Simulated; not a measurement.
# Tm2As4P2, PBE: a self-consistent calculation at fixed positions

Program: an electronic-structure code (development build), plane waves with its own PAW datasets. The cell is a known structure type with other elements put in, at an estimated volume. It was generated, and needn't be a real material.

## Input

Lengths are in Å, energies in eV and positions fractional. Keys for the starting density, mixing and convergence are left out.

```yaml
crystal:
  lattice:
    - [3.92391102, 0.0, 0.0]
    - [0.0, 3.92391102, 0.0]
    - [0.0, 0.0, 9.95537158]
  atoms:
    - { symbol: Tm, position: [0.25, 0.25, 0.23632] }
    - { symbol: Tm, position: [0.75, 0.75, 0.76368] }
    - { symbol: As, position: [0.75, 0.25, 0.0] }
    - { symbol: As, position: [0.25, 0.75, 0.0] }
    - { symbol: As, position: [0.75, 0.75, 0.33565] }
    - { symbol: As, position: [0.25, 0.25, 0.66435] }
    - { symbol: P, position: [0.75, 0.25, 0.5] }
    - { symbol: P, position: [0.25, 0.75, 0.5] }
kpoints:
  mp_grid: { grid: [5, 5, 2], shift: [0.5, 0.5, 0.5] }
magnetization:
  spin_polarized: true
scf:
  occupations: { method: gaussian, width: 0.0384 }
hamiltonian:
  pseudopotentials: { kind: paw }
  xc: pbe
basis:
  ecutwfc: 420
```

## Result

- Free energy: -46760.3726 eV per cell, -5845.0466 eV per atom (its zero depends on the PAW datasets)
- Energy extrapolated to zero smearing: -46760.3689 eV per cell
- Valence electrons: 116
- k-points at the start of the run: 25 (the crystal's symmetry wasn't imposed)
- Spin: collinear
- Total spin moment of the cell: about 0.0 μB

Electrons near each atom are the smooth valence density's integral over a sphere (radii in Å: Tm 1.40, As 1.40, P 1.39). The spheres may overlap, only waves up to 11 Å⁻¹ are summed, and the values aren't ionic charges. The spin moments are the program's own, from other spheres that don't overlap.

| Atom | Electrons | Spin moment, μB |
|---|---|---|
| Tm 1 | 20.90 | 1.33 |
| Tm 2 | 20.90 | -1.33 |
| As 3 | 14.00 | 0.00 |
| As 4 | 14.00 | 0.00 |
| As 5 | 14.19 | 0.00 |
| As 6 | 14.20 | 0.00 |
| P 7 | 4.53 | 0.00 |
| P 8 | 4.53 | 0.00 |

Long-wave Fourier components of the smooth valence density, as its integral over the cell times exp(-iG·r), in electrons:

| h k l | d, Å | Re | Im |
|---|---|---|---|
| 0 0 1 | 9.955 | 8.74 | 0.00 |
| 0 0 2 | 4.978 | -18.3 | 0.00 |
| 0 1 1 | 3.651 | -15.3 | 0.00 |
| 0 1 -1 | 3.651 | 15.3 | 0.00 |
| 1 0 1 | 3.651 | -15.3 | 0.00 |
| 1 0 -1 | 3.651 | 15.3 | 0.00 |
| 0 0 3 | 3.318 | 29.9 | 0.00 |
| 0 1 2 | 3.082 | -23.4 | 0.00 |
| 0 1 -2 | 3.082 | 23.4 | 0.00 |
| 1 0 2 | 3.082 | -23.4 | 0.00 |
| 1 0 -2 | 3.082 | 23.4 | 0.00 |
| 1 1 0 | 2.775 | -27.0 | 0.00 |
| 1 -1 0 | 2.775 | 27.0 | 0.00 |
| 1 1 1 | 2.673 | 22.9 | 0.00 |

This state isn't known to be the ground state. An open f shell has many self-consistent states, and a run often ends in a higher one.
